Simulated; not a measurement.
# S2CrCu, PBE: a self-consistent calculation at fixed positions

Program: an electronic-structure code (development build), plane waves with its own PAW datasets. The cell is a known structure type with other elements put in, then strained and with its atoms displaced. It was generated, and needn't be a real material.

## Input

Lengths are in Å, energies in eV and positions fractional. Keys for the starting density, mixing and convergence are left out.

```yaml
crystal:
  lattice:
    - [3.645829, 0.049739, 0.047854]
    - [-1.779839, 3.052718, -0.027356]
    - [-1.724212, 0.994014, 6.263446]
  atoms:
    - { symbol: S, position: [0.990967, 0.990143, 0.990265] }
    - { symbol: S, position: [0.063756, 0.821045, 0.360667] }
    - { symbol: Cr, position: [0.703571, 0.205705, 0.199078] }
    - { symbol: Cu, position: [0.262588, 0.78773, 0.746918] }
kpoints:
  mp_grid: { grid: [6, 6, 3], shift: [0.5, 0.0, 0.0] }
magnetization:
  spin_polarized: false
scf:
  occupations: { method: fermi_dirac }
  lower_state_search: "off"
hamiltonian:
  pseudopotentials: { kind: paw }
  xc: pbe
basis:
  ecutwfc: 420
```

## Result

- Free energy: -11806.5893 eV per cell, -2951.6473 eV per atom (its zero depends on the PAW datasets)
- Energy extrapolated to zero smearing: -11806.5320 eV per cell
- Valence electrons: 45
- k-points at the start of the run: 54
- Spin: not polarised

Electrons near each atom are the smooth valence density's integral over a sphere (radii in Å: S 1.32, Cr 1.40, Cu 1.40). The spheres may overlap, only waves up to 11 Å⁻¹ are summed, and the values aren't ionic charges.

| Atom | Electrons |
|---|---|
| S 1 | 5.49 |
| S 2 | 5.58 |
| Cr 3 | 13.63 |
| Cu 4 | 18.22 |

Long-wave Fourier components of the smooth valence density, as the integral over the cell of the density times exp(-iG·r), in electrons:

| h k l | d, Å | Re | Im |
|---|---|---|---|
| 0 0 1 | 6.287 | 5.32 | 2.29 |
| 0 0 2 | 3.143 | -20.3 | -3.21 |
| 1 0 0 | 3.141 | 1.45 | -6.44 |
| 1 -1 -1 | 3.045 | -0.29 | 7.06 |
| 0 1 0 | 3.038 | 9.83 | 7.65 |
| 1 0 -1 | 2.989 | -22.0 | 4.14 |
| 1 -1 0 | 2.964 | -21.0 | -4.93 |
| 0 1 1 | 2.923 | -18.2 | -4.04 |
| 1 0 1 | 2.660 | 21.0 | 3.42 |
| 0 1 -1 | 2.580 | 21.5 | -4.23 |
| 1 -1 -2 | 2.561 | 20.1 | -3.29 |
| 1 -1 1 | 2.423 | 0.05 | -4.26 |
| 1 0 -2 | 2.403 | -0.47 | 4.04 |
| 0 1 2 | 2.381 | -8.75 | -7.22 |

This state isn't known to be the ground state. Spin polarisation was switched off, and a magnetic state may lie much lower.
